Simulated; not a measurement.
# Rh4P12, a composed functional: a self-consistent calculation at fixed positions

Program: an electronic-structure code (development build), plane waves with its own PAW datasets. The cell is a known structure type with other elements put in, at an estimated volume. It was generated, and needn't be a real material.

## Input

Lengths are in Å, energies in eV and positions fractional. Keys for the starting density, mixing and convergence are left out.

```yaml
crystal:
  lattice:
    - [-4.05592786, 4.05592786, 4.05592786]
    - [4.05592786, -4.05592786, 4.05592786]
    - [4.05592786, 4.05592786, -4.05592786]
  atoms:
    - { symbol: Rh, position: [0.5, 0.5, 0.5] }
    - { symbol: Rh, position: [0.0, 0.0, 0.5] }
    - { symbol: Rh, position: [0.5, 0.0, 0.0] }
    - { symbol: Rh, position: [0.0, 0.5, 0.0] }
    - { symbol: P, position: [0.4937, 0.1517, 0.342] }
    - { symbol: P, position: [0.8097, 0.1517, 0.658] }
    - { symbol: P, position: [0.5063, 0.8483, 0.658] }
    - { symbol: P, position: [0.1903, 0.8483, 0.342] }
    - { symbol: P, position: [0.342, 0.4937, 0.1517] }
    - { symbol: P, position: [0.658, 0.8097, 0.1517] }
    - { symbol: P, position: [0.658, 0.5063, 0.8483] }
    - { symbol: P, position: [0.342, 0.1903, 0.8483] }
    - { symbol: P, position: [0.1517, 0.342, 0.4937] }
    - { symbol: P, position: [0.1517, 0.658, 0.8097] }
    - { symbol: P, position: [0.8483, 0.658, 0.5063] }
    - { symbol: P, position: [0.8483, 0.342, 0.1903] }
kpoints:
  mp_grid: { grid: [3, 3, 3], shift: [0.5, 0.5, 0.5] }
magnetization:
  spin_polarized: false
scf:
  occupations: { method: cold, width: 0.0156 }
  lower_state_search: "off"
hamiltonian:
  pseudopotentials: { kind: paw }
  xc: { exchange: r2scan, correlation: pbe }
basis:
  ecutwfc: 500
```

## Result

- Free energy: -34777.6108 eV per cell, -2173.6007 eV per atom (its zero depends on the PAW datasets)
- Energy extrapolated to zero smearing: -34777.6108 eV per cell
- Valence electrons: 128
- k-points at the start of the run: 4
- Spin: not polarised

Electrons near each atom are the smooth valence density's integral over a sphere (radii in Å: Rh 1.40, P 1.39). The spheres may overlap, only waves up to 11 Å⁻¹ are summed, and the values aren't ionic charges.

| Atom | Electrons |
|---|---|
| Rh 1 | 17.00 |
| Rh 2 | 17.00 |
| Rh 3 | 17.00 |
| Rh 4 | 17.00 |
| P 5 | 4.70 |
| P 6 | 4.70 |
| P 7 | 4.70 |
| P 8 | 4.70 |
| P 9 | 4.70 |
| P 10 | 4.70 |
| P 11 | 4.70 |
| P 12 | 4.70 |
| P 13 | 4.70 |
| P 14 | 4.70 |
| P 15 | 4.70 |
| P 16 | 4.70 |

Long-wave Fourier components of the smooth valence density, as its integral over the cell times exp(-iG·r), in electrons:

| h k l | d, Å | Re | Im |
|---|---|---|---|
| 0 0 1 | 5.736 | -4.25 | 0.00 |
| 0 1 0 | 5.736 | -4.25 | 0.00 |
| 0 1 -1 | 5.736 | -4.25 | 0.00 |
| 1 0 0 | 5.736 | -4.25 | 0.00 |
| 1 0 -1 | 5.736 | -4.25 | 0.00 |
| 1 -1 0 | 5.736 | -4.25 | 0.00 |
| 1 1 -1 | 4.056 | -49.2 | 0.00 |
| 1 -1 1 | 4.056 | -49.2 | 0.00 |
| 1 -1 -1 | 4.056 | -49.2 | 0.00 |
| 0 1 1 | 3.312 | -3.17 | 0.00 |
| 0 1 -2 | 3.312 | -3.17 | 0.00 |
| 0 2 -1 | 3.312 | -3.17 | 0.00 |
| 1 0 1 | 3.312 | -3.17 | 0.00 |
| 1 0 -2 | 3.312 | -3.17 | 0.00 |

This state isn't known to be the ground state.
